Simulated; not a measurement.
# Ru2Si2Gd2, HSE06: a self-consistent calculation at fixed positions

Program: an electronic-structure code (development build), plane waves with its own PAW datasets. The cell matches entry 1536480 of the Crystallography Open Database, at 0.973 times its volume per atom.

## Input

Lengths are in Å, energies in eV and positions fractional. Keys for the starting density, mixing and convergence are left out.

```yaml
crystal:
  lattice:
    - [4.13539416, 0.0, 0.0]
    - [0.0, 4.13539416, 0.0]
    - [0.0, 0.0, 6.52664893]
  atoms:
    - { symbol: Ru, position: [0.75, 0.25, 0.0], spin: 2.0 }
    - { symbol: Ru, position: [0.25, 0.75, 0.0], spin: 2.0 }
    - { symbol: Si, position: [0.25, 0.25, 0.175] }
    - { symbol: Si, position: [0.75, 0.75, 0.825] }
    - { symbol: Gd, position: [0.25, 0.25, 0.679], spin: 7.0 }
    - { symbol: Gd, position: [0.75, 0.75, 0.321], spin: 7.0 }
kpoints:
  mp_grid: { grid: [3, 3, 2], shift: [0, 0, 0] }
magnetization:
  spin_polarized: true
scf:
  occupations: { method: methfessel_paxton, width: 0.0717 }
hamiltonian:
  pseudopotentials: { kind: paw }
  xc: hse06
basis:
  ecutwfc: 420
```

## Result

The hybrid ran on the mesh above. Its free energy and density were then corrected to a 4×4×3 mesh, by adding the change that a PBE run showed between the two meshes.

- Free energy: -31708.5338 eV per cell, -5284.7556 eV per atom (its zero depends on the PAW datasets)
- Valence electrons: 76
- k-points at the start of the run: 6
- Spin: collinear
- Total spin moment of the cell: about 16.5 μB

Electrons near each atom are the smooth valence density's integral over a sphere (radii in Å: Ru 1.40, Si 1.40, Gd 1.40). The spheres may overlap, only waves up to 11 Å⁻¹ are summed, and the values aren't ionic charges. The spin moments are the program's own, from other spheres that don't overlap.

| Atom | Electrons | Spin moment, μB |
|---|---|---|
| Ru 1 | 15.71 | 0.09 |
| Ru 2 | 15.71 | 0.09 |
| Si 3 | 4.01 | 0.00 |
| Si 4 | 4.01 | 0.00 |
| Gd 5 | 15.76 | 7.28 |
| Gd 6 | 15.76 | 7.28 |

Long-wave Fourier components of the smooth valence density, as its integral over the cell times exp(-iG·r), in electrons:

| h k l | d, Å | Re | Im |
|---|---|---|---|
| 0 0 1 | 6.527 | 18.0 | 0.00 |
| 0 1 1 | 3.493 | 18.3 | 0.00 |
| 0 1 -1 | 3.493 | -18.3 | 0.00 |
| 1 0 1 | 3.493 | 18.3 | 0.00 |
| 1 0 -1 | 3.493 | -18.3 | 0.00 |
| 0 0 2 | 3.263 | 5.08 | 0.00 |
| 1 1 0 | 2.924 | -3.31 | 0.00 |
| 1 -1 0 | 2.924 | 3.31 | 0.00 |
| 1 1 1 | 2.669 | 24.6 | 0.00 |
| 1 1 -1 | 2.669 | 24.6 | 0.00 |
| 1 -1 1 | 2.669 | -24.6 | 0.00 |
| 1 -1 -1 | 2.669 | -24.6 | 0.00 |
| 0 1 2 | 2.562 | -14.8 | 0.00 |
| 0 1 -2 | 2.562 | 14.8 | 0.00 |

This state isn't known to be the ground state.
